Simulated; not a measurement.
# EuB6TbHg3, r2SCAN: a self-consistent calculation at fixed positions

Program: an electronic-structure code (development build), plane waves with its own PAW datasets. The cell is a stack of two films. It was generated, and needn't be a real material.

## Input

Lengths are in Å, energies in eV and positions fractional. Keys for the starting density, mixing and convergence are left out.

```yaml
crystal:
  lattice:
    - [4.399151, -0.090874, 0.093984]
    - [0.090874, -4.367198, -0.06425]
    - [0.211175, 0.144363, 9.714184]
  atoms:
    - { symbol: Eu, position: [0.497674, 0.450129, 0.241767] }
    - { symbol: B, position: [0.990168, 0.638413, 0.051793] }
    - { symbol: B, position: [0.702898, 0.943572, 0.056367] }
    - { symbol: B, position: [0.999338, 0.242907, 0.055202] }
    - { symbol: B, position: [0.291228, 0.943885, 0.051209] }
    - { symbol: B, position: [0.991138, 0.949193, 0.326991] }
    - { symbol: B, position: [0.989027, 0.953747, 0.173627] }
    - { symbol: Tb, position: [0.579463, 0.986353, 0.82797] }
    - { symbol: Hg, position: [0.096787, 0.484446, 0.827384] }
    - { symbol: Hg, position: [0.092453, 0.975875, 0.570693] }
    - { symbol: Hg, position: [0.59022, 0.481586, 0.566161] }
kpoints:
  mp_grid: { grid: [4, 4, 2], shift: [0.0, 0.5, 0.0] }
magnetization:
  spin_polarized: false
scf:
  occupations: { method: fermi_dirac, width: 0.0201 }
  lower_state_search: standard
hamiltonian:
  pseudopotentials: { kind: paw }
  xc: r2scan
basis:
  ecutwfc: 500
```

## Result

- Free energy: -61146.0292 eV per cell, -5558.7299 eV per atom (its zero depends on the PAW datasets)
- Energy extrapolated to zero smearing: -61146.0210 eV per cell
- Valence electrons: 114
- k-points at the start of the run: 16
- Spin: not polarised

Electrons near each atom are the smooth valence density's integral over a sphere (radii in Å: Eu 1.40, B 1.15, Tb 1.40, Hg 1.40). The spheres may overlap, only waves up to 11 Å⁻¹ are summed, and the values aren't ionic charges.

| Atom | Electrons |
|---|---|
| Eu 1 | 14.62 |
| B 2 | 3.18 |
| B 3 | 3.28 |
| B 4 | 3.20 |
| B 5 | 3.15 |
| B 6 | 2.77 |
| B 7 | 3.78 |
| Tb 8 | 16.91 |
| Hg 9 | 18.74 |
| Hg 10 | 18.61 |
| Hg 11 | 18.59 |

Long-wave Fourier components of the smooth valence density, as its integral over the cell times exp(-iG·r), in electrons:

| h k l | d, Å | Re | Im |
|---|---|---|---|
| 0 0 1 | 9.704 | -5.93 | 24.0 |
| 0 0 2 | 4.852 | -4.74 | -5.76 |
| 1 0 0 | 4.393 | -5.05 | -2.06 |
| 0 1 0 | 4.363 | -6.34 | -1.32 |
| 1 0 1 | 4.070 | 4.63 | 7.25 |
| 0 1 -1 | 4.026 | 3.96 | -6.32 |
| 1 0 -1 | 3.938 | 0.02 | -8.54 |
| 0 1 1 | 3.934 | -0.79 | 6.36 |
| 1 0 2 | 3.330 | 10.7 | 0.77 |
| 0 1 -2 | 3.295 | 9.08 | 5.15 |
| 0 0 3 | 3.235 | -31.0 | 28.0 |
| 0 1 2 | 3.195 | 10.1 | 2.10 |
| 1 0 -2 | 3.188 | 8.10 | 1.98 |
| 1 1 0 | 3.163 | 11.8 | 3.64 |

This state isn't known to be the ground state.
